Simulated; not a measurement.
# Pd3Tl3Dy3, PBE: a self-consistent calculation at fixed positions

Program: an electronic-structure code (development build), plane waves with its own PAW datasets. The cell is strained, with displaced atoms. It was generated, and needn't be a real material.

## Input

Lengths are in Å, energies in eV and positions fractional. Keys for the starting density, mixing and convergence are left out.

```yaml
crystal:
  lattice:
    - [7.917956, 0.00725, 0.002179]
    - [-3.952699, 6.867584, 0.017287]
    - [0.001053, 0.010252, 3.796795]
  atoms:
    - { symbol: Pd, position: [0.000217, 0.979351, 0.425235] }
    - { symbol: Pd, position: [0.322829, 0.646091, 0.010472] }
    - { symbol: Pd, position: [0.666993, 0.335242, 0.986076] }
    - { symbol: Tl, position: [0.243645, 0.99117, 0.054808] }
    - { symbol: Tl, position: [0.801545, 0.741102, 0.010885] }
    - { symbol: Tl, position: [0.945251, 0.24173, 0.99876] }
    - { symbol: Dy, position: [0.54298, 0.014743, 0.439891] }
    - { symbol: Dy, position: [0.442853, 0.463595, 0.443363] }
    - { symbol: Dy, position: [0.048572, 0.607909, 0.504481] }
kpoints:
  mp_grid: { grid: [3, 3, 5], shift: [0.5, 0.0, 0.5] }
magnetization:
  spin_polarized: false
scf:
  occupations: { method: fermi_dirac }
  lower_state_search: "off"
hamiltonian:
  pseudopotentials: { kind: paw }
  xc: pbe
basis:
  ecutwfc: 420
```

## Result

- Free energy: -87058.9159 eV per cell, -9673.2129 eV per atom (its zero depends on the PAW datasets)
- Energy extrapolated to zero smearing: -87057.7253 eV per cell
- Valence electrons: 153
- k-points at the start of the run: 23
- Spin: not polarised

Electrons near each atom are the smooth valence density's integral over a sphere (radii in Å: Pd 1.40, Tl 1.40, Dy 1.40). The spheres may overlap, only waves up to 11 Å⁻¹ are summed, and the values aren't ionic charges.

| Atom | Electrons |
|---|---|
| Pd 1 | 17.64 |
| Pd 2 | 17.39 |
| Pd 3 | 17.34 |
| Tl 4 | 11.65 |
| Tl 5 | 11.58 |
| Tl 6 | 11.38 |
| Dy 7 | 17.97 |
| Dy 8 | 17.91 |
| Dy 9 | 17.98 |

Long-wave Fourier components of the smooth valence density, as its integral over the cell times exp(-iG·r), in electrons:

| h k l | d, Å | Re | Im |
|---|---|---|---|
| 0 1 0 | 6.871 | -4.39 | 7.21 |
| 1 0 0 | 6.866 | -1.27 | -4.19 |
| 1 -1 0 | 6.855 | -8.59 | -7.48 |
| 1 1 0 | 3.968 | 27.3 | 15.7 |
| 1 -2 0 | 3.962 | 5.80 | -9.28 |
| 2 -1 0 | 3.959 | 18.7 | -2.44 |
| 0 0 1 | 3.797 | -1.62 | -19.4 |
| 0 2 0 | 3.436 | 24.0 | -8.64 |
| 2 0 0 | 3.433 | 24.1 | 2.24 |
| 2 -2 0 | 3.428 | 25.7 | -3.89 |
| 0 1 1 | 3.331 | -6.32 | -15.4 |
| 1 0 1 | 3.327 | -6.10 | 10.9 |
| 1 -1 -1 | 3.325 | -5.41 | 6.61 |
| 1 -1 1 | 3.318 | -5.93 | -6.18 |

This state isn't known to be the ground state.
